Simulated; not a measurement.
# Cs2Gd2W2Se6, r2SCAN: a self-consistent calculation at fixed positions

Program: an electronic-structure code (development build), plane waves with its own PAW datasets. The cell is a known structure type with other elements put in, at an estimated volume. It was generated, and needn't be a real material.

## Input

Lengths are in Å, energies in eV and positions fractional. Keys for the starting density, mixing and convergence are left out.

```yaml
crystal:
  lattice:
    - [4.243132, 0.0, 0.0]
    - [2.121566, -8.02382, 0.0]
    - [0.0, 0.0, -11.20627]
  atoms:
    - { symbol: Cs, position: [0.74062, 0.51876, 0.75] }
    - { symbol: Cs, position: [0.25938, 0.48124, 0.25] }
    - { symbol: Gd, position: [0.0, 0.0, 0.0] }
    - { symbol: Gd, position: [0.0, 0.0, 0.5] }
    - { symbol: W, position: [0.4595, 0.081, 0.75] }
    - { symbol: W, position: [0.5405, 0.919, 0.25] }
    - { symbol: Se, position: [0.38022, 0.23956, 0.93982] }
    - { symbol: Se, position: [0.61978, 0.76044, 0.43982] }
    - { symbol: Se, position: [0.61978, 0.76044, 0.06018] }
    - { symbol: Se, position: [0.38022, 0.23956, 0.56018] }
    - { symbol: Se, position: [0.05448, 0.89104, 0.75] }
    - { symbol: Se, position: [0.94552, 0.10896, 0.25] }
kpoints:
  mp_grid: { grid: [5, 3, 2], shift: [0.0, 0.5, 0.0] }
magnetization:
  spin_polarized: false
scf:
  occupations: { method: fermi_dirac }
  lower_state_search: standard
hamiltonian:
  pseudopotentials: { kind: paw }
  xc: r2scan
basis:
  ecutwfc: 500
```

## Result

- Free energy: -83724.2981 eV per cell, -6977.0248 eV per atom (its zero depends on the PAW datasets)
- Energy extrapolated to zero smearing: -83724.0990 eV per cell
- Valence electrons: 178
- k-points at the start of the run: 16
- Spin: not polarised

Electrons near each atom are the smooth valence density's integral over a sphere (radii in Å: Cs 1.40, Gd 1.40, W 1.40, Se 1.40). The spheres may overlap, only waves up to 11 Å⁻¹ are summed, and the values aren't ionic charges.

| Atom | Electrons |
|---|---|
| Cs 1 | 6.69 |
| Cs 2 | 6.69 |
| Gd 3 | 15.82 |
| Gd 4 | 15.82 |
| W 5 | 12.31 |
| W 6 | 12.31 |
| Se 7 | 15.15 |
| Se 8 | 15.15 |
| Se 9 | 15.15 |
| Se 10 | 15.15 |
| Se 11 | 15.16 |
| Se 12 | 15.16 |

Long-wave Fourier components of the smooth valence density, as its integral over the cell times exp(-iG·r), in electrons:

| h k l | d, Å | Re | Im |
|---|---|---|---|
| 0 1 0 | 8.024 | 67.2 | 0.00 |
| 0 1 1 | 6.524 | 13.2 | 0.00 |
| 0 1 -1 | 6.524 | -13.2 | 0.00 |
| 0 0 2 | 5.603 | 7.68 | 0.00 |
| 0 1 2 | 4.594 | 1.96 | 0.00 |
| 0 1 -2 | 4.594 | 1.96 | 0.00 |
| 1 0 0 | 4.102 | -6.69 | 0.00 |
| 1 1 0 | 4.102 | -6.69 | 0.00 |
| 0 2 0 | 4.012 | -0.79 | 0.00 |
| 1 0 1 | 3.852 | 16.8 | 0.00 |
| 1 0 -1 | 3.852 | -16.8 | 0.00 |
| 1 1 1 | 3.852 | -16.8 | 0.00 |
| 1 1 -1 | 3.852 | 16.8 | 0.00 |
| 0 2 1 | 3.777 | -4.58 | 0.00 |

This state isn't known to be the ground state.
